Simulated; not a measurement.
# MnBa7F16, PBE: a self-consistent calculation at fixed positions

Program: an electronic-structure code (development build), plane waves with its own PAW datasets. The cell is a crystal's, with a point defect. It was generated, and needn't be a real material.

## Input

Lengths are in Å, energies in eV and positions fractional. Keys for the starting density, mixing and convergence are left out.

```yaml
crystal:
  lattice:
    - [0.0, 6.22849753, 6.22849753]
    - [6.22849753, 0.0, 6.22849753]
    - [6.22849753, 6.22849753, 0.0]
  atoms:
    - { symbol: Mn, position: [0.0, 0.0, 0.0], spin: 5.0 }
    - { symbol: Ba, position: [0.0, 0.0, 0.5] }
    - { symbol: Ba, position: [0.0, 0.5, 0.0] }
    - { symbol: Ba, position: [0.0, 0.5, 0.5] }
    - { symbol: Ba, position: [0.5, 0.0, 0.0] }
    - { symbol: Ba, position: [0.5, 0.0, 0.5] }
    - { symbol: Ba, position: [0.5, 0.5, 0.0] }
    - { symbol: Ba, position: [0.5, 0.5, 0.5] }
    - { symbol: F, position: [0.12768214, 0.12768214, 0.12768214] }
    - { symbol: F, position: [0.12768214, 0.12768214, 0.616953579] }
    - { symbol: F, position: [0.12768214, 0.616953579, 0.12768214] }
    - { symbol: F, position: [0.125, 0.625, 0.625] }
    - { symbol: F, position: [0.616953579, 0.12768214, 0.12768214] }
    - { symbol: F, position: [0.625, 0.125, 0.625] }
    - { symbol: F, position: [0.625, 0.625, 0.125] }
    - { symbol: F, position: [0.625, 0.625, 0.625] }
    - { symbol: F, position: [0.375, 0.375, 0.375] }
    - { symbol: F, position: [0.375, 0.375, 0.875] }
    - { symbol: F, position: [0.375, 0.875, 0.375] }
    - { symbol: F, position: [0.383046421, 0.87231786, 0.87231786] }
    - { symbol: F, position: [0.875, 0.375, 0.375] }
    - { symbol: F, position: [0.87231786, 0.383046421, 0.87231786] }
    - { symbol: F, position: [0.87231786, 0.87231786, 0.383046421] }
    - { symbol: F, position: [0.87231786, 0.87231786, 0.87231786] }
kpoints:
  mp_grid: { grid: [3, 3, 3], shift: [0.0, 0.0, 0.0] }
magnetization:
  spin_polarized: true
scf:
  occupations: { method: fermi_dirac }
hamiltonian:
  pseudopotentials: { kind: paw }
  xc: pbe
basis:
  ecutwfc: 420
```

## Result

- Free energy: -58521.3080 eV per cell, -2438.3878 eV per atom (its zero depends on the PAW datasets)
- Energy extrapolated to zero smearing: -58521.3080 eV per cell
- Valence electrons: 197
- k-points at the start of the run: 4
- Spin: collinear
- Total spin moment of the cell: about 5.1 μB

Electrons near each atom are the smooth valence density's integral over a sphere (radii in Å: Mn 1.40, Ba 1.40, F 0.96). The spheres may overlap, only waves up to 11 Å⁻¹ are summed, and the values aren't ionic charges. The spin moments are the program's own, from other spheres that don't overlap.

| Atom | Electrons | Spin moment, μB |
|---|---|---|
| Mn 1 | 13.19 | 4.67 |
| Ba 2 | 7.36 | 0.00 |
| Ba 3 | 7.36 | 0.00 |
| Ba 4 | 7.36 | 0.00 |
| Ba 5 | 7.36 | 0.00 |
| Ba 6 | 7.36 | 0.00 |
| Ba 7 | 7.36 | 0.00 |
| Ba 8 | 7.36 | 0.00 |
| F 9 | 6.67 | 0.01 |
| F 10 | 6.67 | 0.01 |
| F 11 | 6.67 | 0.01 |
| F 12 | 6.70 | 0.00 |
| F 13 | 6.67 | 0.01 |
| F 14 | 6.70 | 0.00 |
| F 15 | 6.70 | 0.00 |
| F 16 | 6.70 | 0.00 |
| F 17 | 6.70 | 0.00 |
| F 18 | 6.70 | 0.00 |
| F 19 | 6.70 | 0.00 |
| F 20 | 6.67 | 0.01 |
| F 21 | 6.70 | 0.00 |
| F 22 | 6.67 | 0.01 |
| F 23 | 6.67 | 0.01 |
| F 24 | 6.67 | 0.01 |

Long-wave Fourier components of the smooth valence density, as its integral over the cell times exp(-iG·r), in electrons:

| h k l | d, Å | Re | Im |
|---|---|---|---|
| 0 0 1 | 7.192 | 4.59 | 0.00 |
| 0 1 0 | 7.192 | 4.59 | 0.00 |
| 1 0 0 | 7.192 | 4.59 | 0.00 |
| 1 1 1 | 7.192 | 4.59 | 0.00 |
| 0 1 1 | 6.229 | 3.93 | 0.00 |
| 1 0 1 | 6.229 | 3.93 | 0.00 |
| 1 1 0 | 6.229 | 3.93 | 0.00 |
| 0 1 -1 | 4.404 | 6.24 | 0.00 |
| 1 0 -1 | 4.404 | 6.24 | 0.00 |
| 1 1 2 | 4.404 | 6.24 | 0.00 |
| 1 2 1 | 4.404 | 6.24 | 0.00 |
| 1 -1 0 | 4.404 | 6.24 | 0.00 |
| 2 1 1 | 4.404 | 6.24 | 0.00 |
| 0 1 2 | 3.756 | 6.23 | 0.00 |

This state isn't known to be the ground state.
